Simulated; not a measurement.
# Ge2Hf2O8, PBEsol: a self-consistent calculation at fixed positions

Program: an electronic-structure code (development build), plane waves with its own PAW datasets. The cell is strained, with displaced atoms. It was generated, and needn't be a real material.

## Input

Lengths are in Å, energies in eV and positions fractional. Keys for the starting density, mixing and convergence are left out.

```yaml
crystal:
  lattice:
    - [0.102728, 4.818489, -0.059485]
    - [4.865074, 0.102728, 0.134885]
    - [2.338293, 2.524822, -5.261114]
  atoms:
    - { symbol: Ge, position: [0.989668, 0.980238, 0.036872] }
    - { symbol: Ge, position: [0.77196, 0.237418, 0.495472] }
    - { symbol: Hf, position: [0.518182, 0.459062, 0.006067] }
    - { symbol: Hf, position: [0.243739, 0.727917, 0.50686] }
    - { symbol: O, position: [0.23136, 0.304363, 0.843724] }
    - { symbol: O, position: [0.062657, 0.179332, 0.332713] }
    - { symbol: O, position: [0.924349, 0.822855, 0.846421] }
    - { symbol: O, position: [0.57801, 0.516679, 0.326922] }
    - { symbol: O, position: [0.494274, 0.863956, 0.659965] }
    - { symbol: O, position: [0.684758, 0.102729, 0.155] }
    - { symbol: O, position: [0.866865, 0.442629, 0.65647] }
    - { symbol: O, position: [0.170974, 0.710727, 0.184698] }
kpoints:
  mp_grid: { grid: [4, 4, 4], shift: [0.5, 0.0, 0.5] }
magnetization:
  spin_polarized: false
scf:
  occupations: { method: fermi_dirac }
  lower_state_search: "off"
hamiltonian:
  pseudopotentials: { kind: paw }
  xc: pbesol
basis:
  ecutwfc: 420
```

## Result

- Free energy: -44196.0053 eV per cell, -3683.0004 eV per atom (its zero depends on the PAW datasets)
- Energy extrapolated to zero smearing: -44196.0053 eV per cell
- Valence electrons: 128
- k-points at the start of the run: 32
- Spin: not polarised

Electrons near each atom are the smooth valence density's integral over a sphere (radii in Å: Ge 1.40, Hf 1.40, O 0.95). The spheres may overlap, only waves up to 11 Å⁻¹ are summed, and the values aren't ionic charges.

| Atom | Electrons |
|---|---|
| Ge 1 | 16.04 |
| Ge 2 | 15.55 |
| Hf 3 | 24.10 |
| Hf 4 | 24.29 |
| O 5 | 5.80 |
| O 6 | 6.16 |
| O 7 | 5.78 |
| O 8 | 5.79 |
| O 9 | 5.70 |
| O 10 | 6.07 |
| O 11 | 5.83 |
| O 12 | 5.83 |

Long-wave Fourier components of the smooth valence density, as the integral over the cell of the density times exp(-iG·r), in electrons:

| h k l | d, Å | Re | Im |
|---|---|---|---|
| 0 0 1 | 5.291 | -0.11 | -3.78 |
| 0 1 0 | 4.510 | -12.1 | 5.30 |
| 1 0 1 | 4.426 | -7.73 | 10.3 |
| 1 0 0 | 4.339 | -2.88 | -5.07 |
| 0 1 1 | 4.323 | -7.11 | -14.4 |
| 1 1 1 | 3.496 | 2.47 | -1.24 |
| 1 -1 0 | 3.347 | -1.15 | -0.09 |
| 1 1 0 | 2.946 | 51.7 | 4.88 |
| 0 1 -1 | 2.933 | 1.49 | -7.86 |
| 1 -1 1 | 2.904 | 52.4 | -13.4 |
| 1 1 2 | 2.889 | 50.6 | 1.10 |
| 1 0 2 | 2.882 | -3.82 | -1.55 |
| 1 0 -1 | 2.811 | -7.43 | 7.34 |
| 0 1 2 | 2.781 | -0.78 | -2.03 |

This state isn't known to be the ground state.
